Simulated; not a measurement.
# Li4Cl4O8, r2SCAN: a self-consistent calculation at fixed positions

Program: an electronic-structure code (development build), plane waves with its own PAW datasets. The cell is strained, with displaced atoms. It was generated, and needn't be a real material.

## Input

Lengths are in Å, energies in eV and positions fractional. Keys for the starting density, mixing and convergence are left out.

```yaml
crystal:
  lattice:
    - [4.66696, -0.017706, -0.010887]
    - [-0.017706, 4.656573, -0.004151]
    - [-0.023741, -0.009053, 10.166378]
  atoms:
    - { symbol: Li, position: [0.230375, 0.776718, 0.24176] }
    - { symbol: Li, position: [0.75117, 0.258432, 0.742191] }
    - { symbol: Li, position: [0.733176, 0.261674, 0.256881] }
    - { symbol: Li, position: [0.269573, 0.745929, 0.769284] }
    - { symbol: Cl, position: [0.722445, 0.724895, 0.05863] }
    - { symbol: Cl, position: [0.755047, 0.756932, 0.571645] }
    - { symbol: Cl, position: [0.270377, 0.245614, 0.430312] }
    - { symbol: Cl, position: [0.258359, 0.249267, 0.937357] }
    - { symbol: O, position: [0.554016, 0.556116, 0.154141] }
    - { symbol: O, position: [0.911241, 0.549541, 0.66912] }
    - { symbol: O, position: [0.908141, 0.9363, 0.152707] }
    - { symbol: O, position: [0.587317, 0.913743, 0.648839] }
    - { symbol: O, position: [0.069731, 0.423709, 0.338014] }
    - { symbol: O, position: [0.458126, 0.474596, 0.838635] }
    - { symbol: O, position: [0.473748, 0.060297, 0.343223] }
    - { symbol: O, position: [0.054648, 0.067813, 0.835515] }
kpoints:
  mp_grid: { grid: [4, 4, 2], shift: [0.0, 0.5, 0.5] }
magnetization:
  spin_polarized: false
scf:
  occupations: { method: fermi_dirac }
  lower_state_search: "off"
hamiltonian:
  pseudopotentials: { kind: paw }
  xc: r2scan
basis:
  ecutwfc: 500
```

## Result

- Free energy: -9692.4980 eV per cell, -605.7811 eV per atom (its zero depends on the PAW datasets)
- Energy extrapolated to zero smearing: -9692.4978 eV per cell
- Valence electrons: 88
- k-points at the start of the run: 16
- Spin: not polarised

Electrons near each atom are the smooth valence density's integral over a sphere (radii in Å: Li 1.40, Cl 1.28, O 0.95). The spheres may overlap, only waves up to 11 Å⁻¹ are summed, and the values aren't ionic charges.

| Atom | Electrons |
|---|---|
| Li 1 | 3.39 |
| Li 2 | 4.16 |
| Li 3 | 4.07 |
| Li 4 | 3.98 |
| Cl 5 | 7.60 |
| Cl 6 | 8.54 |
| Cl 7 | 7.41 |
| Cl 8 | 6.76 |
| O 9 | 5.97 |
| O 10 | 5.87 |
| O 11 | 5.77 |
| O 12 | 6.26 |
| O 13 | 5.82 |
| O 14 | 5.67 |
| O 15 | 5.85 |
| O 16 | 5.72 |

Long-wave Fourier components of the smooth valence density, as its integral over the cell times exp(-iG·r), in electrons:

| h k l | d, Å | Re | Im |
|---|---|---|---|
| 0 0 1 | 10.166 | 0.65 | 0.56 |
| 0 0 2 | 5.083 | -13.0 | -0.08 |
| 1 0 0 | 4.667 | -2.86 | 4.07 |
| 0 1 0 | 4.657 | -1.24 | 0.74 |
| 1 0 -1 | 4.249 | 1.15 | -2.14 |
| 0 1 -1 | 4.236 | 0.40 | 2.38 |
| 1 0 1 | 4.234 | -1.49 | 0.30 |
| 0 1 1 | 4.231 | -3.76 | -0.04 |
| 1 0 -2 | 3.446 | -26.5 | -0.85 |
| 0 1 -2 | 3.437 | -22.4 | 0.22 |
| 0 1 2 | 3.430 | 24.8 | 0.62 |
| 1 0 2 | 3.430 | 23.2 | -1.17 |
| 0 0 3 | 3.389 | 0.80 | -1.37 |
| 1 -1 0 | 3.309 | 13.3 | 2.23 |

This state isn't known to be the ground state.
